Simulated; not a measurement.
# La2Co2C3Se2, PBEsol: a self-consistent calculation at fixed positions

Program: an electronic-structure code (development build), plane waves with its own PAW datasets. The cell is a known structure type with other elements put in, at an estimated volume. It was generated, and needn't be a real material.

## Input

Lengths are in Å, energies in eV and positions fractional. Keys for the starting density, mixing and convergence are left out.

```yaml
crystal:
  lattice:
    - [0.0, 4.01479919, 0.0]
    - [4.01479919, 0.0, 0.0]
    - [2.00739959, 2.00739959, -9.08766345]
  atoms:
    - { symbol: La, position: [0.68344, 0.68344, 0.63312] }
    - { symbol: La, position: [0.31656, 0.31656, 0.36688] }
    - { symbol: Co, position: [0.0, 0.5, 0.0] }
    - { symbol: Co, position: [0.5, 0.0, 0.0] }
    - { symbol: C, position: [0.25, 0.75, 0.5] }
    - { symbol: C, position: [0.75, 0.25, 0.5] }
    - { symbol: C, position: [0.5, 0.5, 0.0] }
    - { symbol: Se, position: [0.09516, 0.09516, 0.80968] }
    - { symbol: Se, position: [0.90484, 0.90484, 0.19032] }
kpoints:
  mp_grid: { grid: [5, 5, 2], shift: [0.5, 0.5, 0.0] }
magnetization:
  spin_polarized: false
scf:
  occupations: { method: gaussian, width: 0.0219 }
  lower_state_search: "off"
hamiltonian:
  pseudopotentials: { kind: paw }
  xc: pbesol
basis:
  ecutwfc: 420
```

## Result

- Free energy: -34094.1409 eV per cell, -3788.2379 eV per atom (its zero depends on the PAW datasets)
- Energy extrapolated to zero smearing: -34094.1395 eV per cell
- Valence electrons: 100
- k-points at the start of the run: 18
- Spin: not polarised

Electrons near each atom are the smooth valence density's integral over a sphere (radii in Å: La 1.40, Co 1.39, C 1.06, Se 1.40). The spheres may overlap, only waves up to 11 Å⁻¹ are summed, and the values aren't ionic charges.

| Atom | Electrons |
|---|---|
| La 1 | 8.57 |
| La 2 | 8.57 |
| Co 3 | 16.75 |
| Co 4 | 16.75 |
| C 5 | 3.64 |
| C 6 | 3.64 |
| C 7 | 3.59 |
| Se 8 | 14.96 |
| Se 9 | 14.96 |

Long-wave Fourier components of the smooth valence density, as its integral over the cell times exp(-iG·r), in electrons:

| h k l | d, Å | Re | Im |
|---|---|---|---|
| 0 0 1 | 9.088 | 27.0 | 0.00 |
| 0 0 2 | 4.544 | 18.3 | 0.00 |
| 0 1 0 | 3.920 | 13.0 | 0.00 |
| 0 1 1 | 3.920 | 13.0 | 0.00 |
| 1 0 0 | 3.920 | 13.0 | 0.00 |
| 1 0 1 | 3.920 | 13.0 | 0.00 |
| 0 1 2 | 3.347 | 1.45 | 0.00 |
| 0 1 -1 | 3.347 | 1.46 | 0.00 |
| 1 0 2 | 3.347 | 1.45 | 0.00 |
| 1 0 -1 | 3.347 | 1.46 | 0.00 |
| 0 0 3 | 3.029 | 9.69 | 0.00 |
| 1 1 1 | 2.839 | 1.47 | 0.00 |
| 1 -1 0 | 2.839 | 1.47 | 0.00 |
| 1 1 0 | 2.710 | -14.7 | 0.00 |

This state isn't known to be the ground state.
